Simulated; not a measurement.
# Co4Cl4O2, a composed functional: a self-consistent calculation at fixed positions

Program: an electronic-structure code (development build), plane waves with its own PAW datasets. The cell is a known structure type with other elements put in, then strained and with its atoms displaced. It was generated, and needn't be a real material.

## Input

Lengths are in Å, energies in eV and positions fractional. Keys for the starting density, mixing and convergence are left out.

```yaml
crystal:
  lattice:
    - [-3.597945, 4.472485, -0.084834]
    - [3.830448, 0.094769, 4.554297]
    - [3.83094, 4.653264, 0.093512]
  atoms:
    - { symbol: Co, position: [0.48593, 0.997422, 0.521374] }
    - { symbol: Co, position: [0.473193, 0.990748, 0.032458] }
    - { symbol: Co, position: [0.994177, 0.502967, 0.491642] }
    - { symbol: Co, position: [0.49975, 0.493328, 0.532843] }
    - { symbol: Cl, position: [0.319806, 0.658589, 0.942795] }
    - { symbol: Cl, position: [0.906943, 0.835437, 0.338505] }
    - { symbol: Cl, position: [0.662091, 0.350785, 0.084984] }
    - { symbol: Cl, position: [0.075395, 0.144256, 0.675491] }
    - { symbol: O, position: [0.635767, 0.250207, 0.61305] }
    - { symbol: O, position: [0.357814, 0.746506, 0.382194] }
kpoints:
  mp_grid: { grid: [4, 4, 4], shift: [0.0, 0.5, 0.0] }
magnetization:
  spin_polarized: false
scf:
  occupations: { method: fermi_dirac }
  lower_state_search: "off"
hamiltonian:
  pseudopotentials: { kind: paw }
  xc: { exchange: { b88: 0.29, pbe: 0.71 }, correlation: pbe }
basis:
  ecutwfc: 420
```

## Result

- Free energy: -25969.6926 eV per cell, -2596.9693 eV per atom (its zero depends on the PAW datasets)
- Energy extrapolated to zero smearing: -25969.4375 eV per cell
- Valence electrons: 108
- k-points at the start of the run: 32
- Spin: not polarised

Electrons near each atom are the smooth valence density's integral over a sphere (radii in Å: Co 1.39, Cl 1.28, O 0.95). The spheres may overlap, only waves up to 11 Å⁻¹ are summed, and the values aren't ionic charges.

| Atom | Electrons |
|---|---|
| Co 1 | 17.37 |
| Co 2 | 17.44 |
| Co 3 | 18.02 |
| Co 4 | 17.53 |
| Cl 5 | 6.38 |
| Cl 6 | 6.52 |
| Cl 7 | 6.33 |
| Cl 8 | 6.34 |
| O 9 | 5.86 |
| O 10 | 5.85 |

Long-wave Fourier components of the smooth valence density, as its integral over the cell times exp(-iG·r), in electrons:

| h k l | d, Å | Re | Im |
|---|---|---|---|
| 0 1 1 | 5.013 | 32.3 | -0.96 |
| 1 -1 0 | 4.837 | -32.8 | -4.71 |
| 0 0 1 | 4.833 | -33.1 | 0.51 |
| 1 0 0 | 4.675 | -31.9 | -3.17 |
| 1 0 1 | 4.559 | -0.86 | -4.40 |
| 0 1 0 | 4.461 | -0.19 | 1.28 |
| 1 -1 -1 | 3.707 | 1.05 | -3.73 |
| 1 1 1 | 3.189 | 3.79 | 2.00 |
| 1 -1 1 | 3.188 | -2.76 | 5.54 |
| 0 1 2 | 2.949 | -22.2 | -2.79 |
| 1 -2 -1 | 2.924 | 2.36 | 1.58 |
| 2 -1 0 | 2.809 | 20.1 | 6.07 |
| 1 0 -1 | 2.784 | -1.82 | -0.29 |
| 1 1 2 | 2.741 | -20.4 | -1.93 |

This state isn't known to be the ground state.
